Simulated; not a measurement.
# Ni2Sb2, PBE: a self-consistent calculation at fixed positions

Program: an electronic-structure code (development build), plane waves with its own PAW datasets. The cell is a known structure type with other elements put in, at an estimated volume. It was generated, and needn't be a real material.

## Input

Lengths are in Å, energies in eV and positions fractional. Keys for the starting density, mixing and convergence are left out.

```yaml
crystal:
  lattice:
    - [2.73279408, 2.73279408, 0.0]
    - [-2.73279408, 2.73279408, 0.0]
    - [0.0, 0.0, 5.46558817]
  symmetry: { detect: false, time_reversal: true }
  atoms:
    - { symbol: Ni, position: [0.0, 0.0, 0.0], spin: 3.0 }
    - { symbol: Ni, position: [0.5, 0.5, 0.5], spin: 3.0 }
    - { symbol: Sb, position: [0.0, 0.0, 0.5] }
    - { symbol: Sb, position: [0.5, 0.5, 0.0] }
kpoints:
  mp_grid: { grid: [5, 5, 4], shift: [0.0, 0.0, 0.5] }
magnetization:
  spin_polarized: true
scf:
  occupations: { method: gaussian, width: 0.0133 }
hamiltonian:
  pseudopotentials: { kind: paw }
  xc: pbe
basis:
  ecutwfc: 420
```

## Result

- Free energy: -24648.0681 eV per cell, -6162.0170 eV per atom (its zero depends on the PAW datasets)
- Energy extrapolated to zero smearing: -24648.0679 eV per cell
- Valence electrons: 66
- k-points at the start of the run: 50
- Spin: collinear
- Total spin moment of the cell: about 0.0 μB

Electrons near each atom are the smooth valence density's integral over a sphere (radii in Å: Ni 1.38, Sb 1.40). The spheres may overlap, only waves up to 11 Å⁻¹ are summed, and the values aren't ionic charges. The spin moments are the program's own, from other spheres that don't overlap.

| Atom | Electrons | Spin moment, μB |
|---|---|---|
| Ni 1 | 17.50 | 0.02 |
| Ni 2 | 17.50 | 0.02 |
| Sb 3 | 13.03 | 0.00 |
| Sb 4 | 13.03 | 0.00 |

Long-wave Fourier components of the smooth valence density, as its integral over the cell times exp(-iG·r), in electrons:

| h k l | d, Å | Re | Im |
|---|---|---|---|
| 0 1 1 | 3.156 | 9.48 | 0.00 |
| 0 1 -1 | 3.156 | 9.48 | 0.00 |
| 1 0 1 | 3.156 | 9.48 | 0.00 |
| 1 0 -1 | 3.156 | 9.48 | 0.00 |
| 0 0 2 | 2.733 | 42.1 | 0.00 |
| 1 1 0 | 2.733 | 42.2 | 0.00 |
| 1 -1 0 | 2.733 | 42.2 | 0.00 |
| 1 1 2 | 1.932 | 31.6 | 0.00 |
| 1 1 -2 | 1.932 | 31.6 | 0.00 |
| 1 -1 2 | 1.932 | 31.6 | 0.00 |
| 1 -1 -2 | 1.932 | 31.6 | 0.00 |
| 0 2 0 | 1.932 | 31.7 | 0.00 |
| 2 0 0 | 1.932 | 31.7 | 0.00 |
| 0 1 3 | 1.648 | 8.38 | 0.00 |

This state isn't known to be the ground state.
